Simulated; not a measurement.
# S8Pd2P2Na2, r2SCAN: a self-consistent calculation at fixed positions

Program: an electronic-structure code (development build), plane waves with its own PAW datasets. The cell is disordered. It was generated, and needn't be a real material.

## Input

Lengths are in Å, energies in eV and positions fractional. Keys for the starting density, mixing and convergence are left out.

```yaml
crystal:
  lattice:
    - [6.352958, -0.575139, -1.32504]
    - [0.409935, 7.388722, -0.694927]
    - [0.50612, 1.087376, 6.986915]
  atoms:
    - { symbol: S, position: [0.760349, 0.633527, 0.005291] }
    - { symbol: S, position: [0.978119, 0.943498, 0.201535] }
    - { symbol: S, position: [0.129498, 0.521751, 0.278431] }
    - { symbol: S, position: [0.014687, 0.649936, 0.735564] }
    - { symbol: S, position: [0.828422, 0.279636, 0.104045] }
    - { symbol: S, position: [0.320435, 0.718433, 0.02219] }
    - { symbol: S, position: [0.794974, 0.674311, 0.382719] }
    - { symbol: S, position: [0.484351, 0.909702, 0.385289] }
    - { symbol: Pd, position: [0.191178, 0.169731, 0.489491] }
    - { symbol: Pd, position: [0.376955, 0.266816, 0.105833] }
    - { symbol: P, position: [0.737586, 0.218751, 0.465179] }
    - { symbol: P, position: [0.066017, 0.061371, 0.857968] }
    - { symbol: Na, position: [0.583253, 0.00222, 0.814593] }
    - { symbol: Na, position: [0.472598, 0.527902, 0.637738] }
kpoints:
  mp_grid: { grid: [3, 3, 3], shift: [0.5, 0.0, 0.5] }
magnetization:
  spin_polarized: false
scf:
  occupations: { method: fermi_dirac, width: 0.0139 }
  lower_state_search: "off"
hamiltonian:
  pseudopotentials: { kind: paw }
  xc: r2scan
basis:
  ecutwfc: 500
```

## Result

- Free energy: -25703.8428 eV per cell, -1835.9888 eV per atom (its zero depends on the PAW datasets)
- Energy extrapolated to zero smearing: -25703.8387 eV per cell
- Valence electrons: 112
- k-points at the start of the run: 14
- Spin: not polarised

Electrons near each atom are the smooth valence density's integral over a sphere (radii in Å: S 1.32, Pd 1.40, P 1.39, Na 1.40). The spheres may overlap, only waves up to 11 Å⁻¹ are summed, and the values aren't ionic charges.

| Atom | Electrons |
|---|---|
| S 1 | 4.93 |
| S 2 | 4.92 |
| S 3 | 4.94 |
| S 4 | 4.89 |
| S 5 | 4.90 |
| S 6 | 4.89 |
| S 7 | 4.93 |
| S 8 | 4.93 |
| Pd 9 | 16.90 |
| Pd 10 | 16.86 |
| P 11 | 3.80 |
| P 12 | 3.83 |
| Na 13 | 8.16 |
| Na 14 | 8.14 |

Long-wave Fourier components of the smooth valence density, as the integral over the cell of the density times exp(-iG·r), in electrons:

| h k l | d, Å | Re | Im |
|---|---|---|---|
| 0 1 0 | 7.417 | 4.33 | -17.3 |
| 0 0 1 | 7.001 | -0.21 | -10.8 |
| 1 0 0 | 6.447 | -7.22 | -15.8 |
| 0 1 1 | 5.259 | -13.1 | 3.90 |
| 1 0 -1 | 5.123 | -0.79 | 10.3 |
| 0 1 -1 | 4.939 | 7.30 | 0.85 |
| 1 -1 0 | 4.880 | 19.7 | -6.61 |
| 1 1 0 | 4.852 | -16.9 | 2.08 |
| 1 0 1 | 4.435 | -12.6 | 0.86 |
| 1 -1 -1 | 4.319 | -2.80 | 0.47 |
| 1 1 -1 | 4.119 | 0.78 | 9.88 |
| 1 1 1 | 3.868 | 4.73 | 21.4 |
| 1 -1 1 | 3.748 | -14.9 | -10.5 |
| 0 2 0 | 3.709 | -9.10 | -18.7 |

This state isn't known to be the ground state.
